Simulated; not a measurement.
# KScO2, PBE: a self-consistent calculation at fixed positions

Program: an electronic-structure code (development build), plane waves with its own PAW datasets. The cell is a known structure type with other elements put in, then strained and with its atoms displaced. It was generated, and needn't be a real material.

## Input

Lengths are in Å, energies in eV and positions fractional. Keys for the starting density, mixing and convergence are left out.

```yaml
crystal:
  lattice:
    - [3.516016, -0.006047, -0.019357]
    - [-1.763245, 2.900194, -0.00906]
    - [-0.029666, -1.968507, 6.026487]
  atoms:
    - { symbol: K, position: [0.47539, 0.985334, 0.526016] }
    - { symbol: Sc, position: [0.035811, 0.038849, 0.045464] }
    - { symbol: O, position: [0.264737, 0.60308, 0.813853] }
    - { symbol: O, position: [0.786227, 0.567187, 0.236796] }
kpoints:
  mp_grid: { grid: [6, 7, 3], shift: [0.0, 0.5, 0.5] }
magnetization:
  spin_polarized: false
scf:
  occupations: { method: fermi_dirac }
  lower_state_search: "off"
hamiltonian:
  pseudopotentials: { kind: paw }
  xc: pbe
basis:
  ecutwfc: 420
```

## Result

- Free energy: -4813.4162 eV per cell, -1203.3541 eV per atom (its zero depends on the PAW datasets)
- Energy extrapolated to zero smearing: -4813.4162 eV per cell
- Valence electrons: 32
- k-points at the start of the run: 64
- Spin: not polarised

Electrons near each atom are the smooth valence density's integral over a sphere (radii in Å: K 1.40, Sc 1.40, O 0.95). The spheres may overlap, only waves up to 11 Å⁻¹ are summed, and the values aren't ionic charges.

| Atom | Electrons |
|---|---|
| K 1 | 7.99 |
| Sc 2 | 9.47 |
| O 3 | 5.57 |
| O 4 | 5.63 |

Long-wave Fourier components of the smooth valence density, as the integral over the cell of the density times exp(-iG·r), in electrons:

| h k l | d, Å | Re | Im |
|---|---|---|---|
| 0 0 1 | 6.013 | 4.08 | -1.73 |
| 0 0 2 | 3.007 | 2.42 | -2.49 |
| 1 -1 0 | 2.971 | -0.38 | -0.82 |
| 1 0 0 | 2.953 | 1.65 | -2.23 |
| 0 1 -1 | 2.866 | 0.18 | -0.56 |
| 1 0 -1 | 2.861 | 2.20 | 1.88 |
| 1 -1 1 | 2.853 | 2.01 | -3.97 |
| 0 1 0 | 2.748 | 2.99 | 3.37 |
| 1 -1 -1 | 2.507 | 15.4 | 6.21 |
| 1 0 1 | 2.480 | 16.1 | -5.04 |
| 0 1 -2 | 2.452 | 15.7 | 1.75 |
| 1 0 -2 | 2.325 | -2.51 | -0.69 |
| 1 -1 2 | 2.308 | -1.63 | -1.73 |
| 0 1 1 | 2.245 | -1.34 | -0.57 |

This state isn't known to be the ground state.
